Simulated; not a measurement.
# Ho4O4Cl4, PBE: a self-consistent calculation at fixed positions

Program: an electronic-structure code (development build), plane waves with its own PAW datasets. The cell is a slab in vacuum. It was generated, and needn't be a real material.

## Input

Lengths are in Å, energies in eV and positions fractional. Keys for the starting density, mixing and convergence are left out.

```yaml
crystal:
  lattice:
    - [6.766515, 0.0, 0.0]
    - [0.000612, -3.986175, 0.0]
    - [0.0, 0.0, 20.786062]
  atoms:
    - { symbol: Ho, position: [0.166482, 0.496858, 0.144794] }
    - { symbol: Ho, position: [0.177338, 0.501529, 0.332888] }
    - { symbol: Ho, position: [0.830008, 0.995341, 0.045863] }
    - { symbol: Ho, position: [0.835306, 0.984999, 0.23857] }
    - { symbol: O, position: [0.996778, 0.997801, 0.143108] }
    - { symbol: O, position: [0.013051, 0.971554, 0.333027] }
    - { symbol: O, position: [0.001167, 0.485195, 0.045867] }
    - { symbol: O, position: [0.002914, 0.486624, 0.241858] }
    - { symbol: Cl, position: [0.63701, 0.479763, 0.142431] }
    - { symbol: Cl, position: [0.64522, 0.469625, 0.333003] }
    - { symbol: Cl, position: [0.366975, 0.000332, 0.050037] }
    - { symbol: Cl, position: [0.36556, 0.009715, 0.239456] }
kpoints:
  mp_grid: { grid: [3, 5, 1], shift: [0.0, 0.5, 0.0] }
magnetization:
  spin_polarized: false
scf:
  occupations: { method: fermi_dirac }
  lower_state_search: "off"
hamiltonian:
  pseudopotentials: { kind: paw }
  xc: pbe
basis:
  ecutwfc: 420
```

## Result

- Free energy: -51874.3568 eV per cell, -4322.8631 eV per atom (its zero depends on the PAW datasets)
- Energy extrapolated to zero smearing: -51872.9914 eV per cell
- Valence electrons: 136
- k-points at the start of the run: 8
- Spin: not polarised

Electrons near each atom are the smooth valence density's integral over a sphere (radii in Å: Ho 1.40, O 0.95, Cl 1.28). The spheres may overlap, only waves up to 11 Å⁻¹ are summed, and the values aren't ionic charges.

| Atom | Electrons |
|---|---|
| Ho 1 | 18.85 |
| Ho 2 | 18.90 |
| Ho 3 | 18.83 |
| Ho 4 | 18.88 |
| O 5 | 5.66 |
| O 6 | 5.58 |
| O 7 | 5.56 |
| O 8 | 5.67 |
| Cl 9 | 6.21 |
| Cl 10 | 6.18 |
| Cl 11 | 6.17 |
| Cl 12 | 6.22 |

Long-wave Fourier components of the smooth valence density, as the integral over the cell of the density times exp(-iG·r), in electrons:

| h k l | d, Å | Re | Im |
|---|---|---|---|
| 0 0 1 | 20.786 | 38.5 | -98.9 |
| 0 0 2 | 10.393 | -29.3 | -25.9 |
| 0 0 3 | 6.929 | 16.4 | -6.18 |
| 1 0 0 | 6.766 | 43.1 | -0.64 |
| 1 0 1 | 6.434 | 7.62 | -20.8 |
| 1 0 -1 | 6.434 | 17.6 | 42.4 |
| 1 0 2 | 5.671 | -2.60 | -1.27 |
| 1 0 -2 | 5.671 | -17.0 | 16.4 |
| 0 0 4 | 5.197 | -0.84 | -31.0 |
| 1 0 3 | 4.841 | -0.96 | 1.86 |
| 1 0 -3 | 4.841 | 10.6 | 4.29 |
| 0 0 5 | 4.157 | -7.11 | -2.56 |
| 1 0 4 | 4.121 | 2.51 | 18.4 |
| 1 0 -4 | 4.121 | -1.19 | 37.5 |

This state isn't known to be the ground state. Spin polarisation was switched off, and a magnetic state may lie much lower.
